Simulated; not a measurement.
# F6NaN2Rh, PBE: a self-consistent calculation at fixed positions

Program: an electronic-structure code (development build), plane waves with its own PAW datasets. The cell is a known structure type with other elements put in, then strained and with its atoms displaced. It was generated, and needn't be a real material.

## Input

Lengths are in Å, energies in eV and positions fractional. Keys for the starting density, mixing and convergence are left out.

```yaml
crystal:
  lattice:
    - [-0.003391, 4.078205, 4.038901]
    - [3.91342, -0.006357, 4.041867]
    - [3.815131, 3.982882, 0.091932]
  atoms:
    - { symbol: F, position: [0.767587, 0.276844, 0.201879] }
    - { symbol: F, position: [0.232923, 0.762447, 0.215811] }
    - { symbol: F, position: [0.24358, 0.777716, 0.717317] }
    - { symbol: F, position: [0.76073, 0.23212, 0.756193] }
    - { symbol: F, position: [0.246767, 0.228422, 0.762936] }
    - { symbol: F, position: [0.788083, 0.763929, 0.229448] }
    - { symbol: Na, position: [0.519432, 0.504643, 0.505827] }
    - { symbol: "N", position: [0.269363, 0.243701, 0.238883] }
    - { symbol: "N", position: [0.780317, 0.752953, 0.744579] }
    - { symbol: Rh, position: [0.979185, 0.014932, 0.986224] }
kpoints:
  mp_grid: { grid: [4, 4, 4], shift: [0.0, 0.5, 0.0] }
magnetization:
  spin_polarized: false
scf:
  occupations: { method: fermi_dirac }
  lower_state_search: "off"
hamiltonian:
  pseudopotentials: { kind: paw }
  xc: pbe
basis:
  ecutwfc: 420
```

## Result

- Free energy: -13489.5464 eV per cell, -1348.9546 eV per atom (its zero depends on the PAW datasets)
- Energy extrapolated to zero smearing: -13489.2702 eV per cell
- Valence electrons: 78
- k-points at the start of the run: 32
- Spin: not polarised

Electrons near each atom are the smooth valence density's integral over a sphere (radii in Å: F 0.96, Na 1.40, N 1.02, Rh 1.40). The spheres may overlap, only waves up to 11 Å⁻¹ are summed, and the values aren't ionic charges.

| Atom | Electrons |
|---|---|
| F 1 | 6.69 |
| F 2 | 6.62 |
| F 3 | 6.67 |
| F 4 | 6.73 |
| F 5 | 6.64 |
| F 6 | 6.74 |
| Na 7 | 9.05 |
| N 8 | 3.96 |
| N 9 | 3.96 |
| Rh 10 | 17.46 |

Long-wave Fourier components of the smooth valence density, as its integral over the cell times exp(-iG·r), in electrons:

| h k l | d, Å | Re | Im |
|---|---|---|---|
| 0 1 0 | 4.619 | 8.52 | -0.96 |
| 1 0 0 | 4.610 | 9.57 | 2.35 |
| 1 1 1 | 4.606 | 7.95 | 3.15 |
| 0 0 1 | 4.466 | 9.14 | 1.77 |
| 1 0 1 | 4.032 | 24.2 | 2.63 |
| 1 1 0 | 3.993 | 24.6 | -0.59 |
| 0 1 1 | 3.864 | 24.1 | -0.19 |
| 2 1 1 | 2.870 | 11.8 | -0.56 |
| 1 -1 0 | 2.827 | 11.5 | -2.21 |
| 1 2 1 | 2.812 | 11.7 | 1.57 |
| 0 1 -1 | 2.805 | 11.1 | -5.54 |
| 1 1 2 | 2.754 | 12.0 | -5.23 |
| 1 0 -1 | 2.743 | 12.1 | 2.28 |
| 2 0 1 | 2.447 | 1.44 | 4.23 |

This state isn't known to be the ground state.
